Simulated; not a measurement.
# Y4F12, r2SCAN: a self-consistent calculation at fixed positions

Program: an electronic-structure code (development build), plane waves with its own PAW datasets. The cell is a known structure type with other elements put in, at an estimated volume. It was generated, and needn't be a real material.

## Input

Lengths are in Å, energies in eV and positions fractional. Keys for the starting density, mixing and convergence are left out.

```yaml
crystal:
  lattice:
    - [6.512498, 0.0, 0.0]
    - [0.0, 7.018832, 0.0]
    - [0.0, 0.0, 4.489629]
  atoms:
    - { symbol: "Y", position: [0.3677, 0.25, 0.0608] }
    - { symbol: "Y", position: [0.1323, 0.75, 0.5608] }
    - { symbol: "Y", position: [0.8677, 0.25, 0.4392] }
    - { symbol: "Y", position: [0.6323, 0.75, 0.9392] }
    - { symbol: F, position: [0.5228, 0.25, 0.5875] }
    - { symbol: F, position: [0.9772, 0.75, 0.0875] }
    - { symbol: F, position: [0.0228, 0.25, 0.9125] }
    - { symbol: F, position: [0.4772, 0.75, 0.4125] }
    - { symbol: F, position: [0.1638, 0.0639, 0.3781] }
    - { symbol: F, position: [0.3362, 0.9361, 0.8781] }
    - { symbol: F, position: [0.6638, 0.4361, 0.1219] }
    - { symbol: F, position: [0.8362, 0.5639, 0.6219] }
    - { symbol: F, position: [0.8362, 0.9361, 0.6219] }
    - { symbol: F, position: [0.6638, 0.0639, 0.1219] }
    - { symbol: F, position: [0.3362, 0.5639, 0.8781] }
    - { symbol: F, position: [0.1638, 0.4361, 0.3781] }
kpoints:
  mp_grid: { grid: [3, 3, 4], shift: [0.0, 0.5, 0.5] }
magnetization:
  spin_polarized: false
scf:
  occupations: { method: fermi_dirac }
  lower_state_search: "off"
hamiltonian:
  pseudopotentials: { kind: paw }
  xc: r2scan
basis:
  ecutwfc: 500
```

## Result

- Free energy: -25192.6692 eV per cell, -1574.5418 eV per atom (its zero depends on the PAW datasets)
- Energy extrapolated to zero smearing: -25192.6692 eV per cell
- Valence electrons: 128
- k-points at the start of the run: 8
- Spin: not polarised

Electrons near each atom are the smooth valence density's integral over a sphere (radii in Å: Y 1.40, F 0.96). The spheres may overlap, only waves up to 11 Å⁻¹ are summed, and the values aren't ionic charges.

| Atom | Electrons |
|---|---|
| Y 1 | 8.67 |
| Y 2 | 8.67 |
| Y 3 | 8.67 |
| Y 4 | 8.67 |
| F 5 | 6.75 |
| F 6 | 6.75 |
| F 7 | 6.75 |
| F 8 | 6.75 |
| F 9 | 6.77 |
| F 10 | 6.77 |
| F 11 | 6.77 |
| F 12 | 6.77 |
| F 13 | 6.77 |
| F 14 | 6.77 |
| F 15 | 6.77 |
| F 16 | 6.77 |

Long-wave Fourier components of the smooth valence density, as its integral over the cell times exp(-iG·r), in electrons:

| h k l | d, Å | Re | Im |
|---|---|---|---|
| 0 1 1 | 3.782 | -10.1 | 0.00 |
| 0 1 -1 | 3.782 | 10.1 | 0.00 |
| 1 0 1 | 3.696 | -13.3 | 0.00 |
| 1 0 -1 | 3.696 | -13.3 | 0.00 |
| 0 2 0 | 3.509 | -14.8 | 0.00 |
| 1 1 1 | 3.271 | -7.18 | 0.00 |
| 1 1 -1 | 3.271 | -7.18 | 0.00 |
| 1 -1 1 | 3.271 | 7.18 | 0.00 |
| 1 -1 -1 | 3.271 | 7.18 | 0.00 |
| 2 0 0 | 3.256 | -1.43 | 0.00 |
| 2 1 0 | 2.954 | -1.14 | 0.00 |
| 2 -1 0 | 2.954 | 1.14 | 0.00 |
| 2 0 1 | 2.636 | -15.5 | 0.00 |
| 2 0 -1 | 2.636 | 15.5 | 0.00 |

This state isn't known to be the ground state.
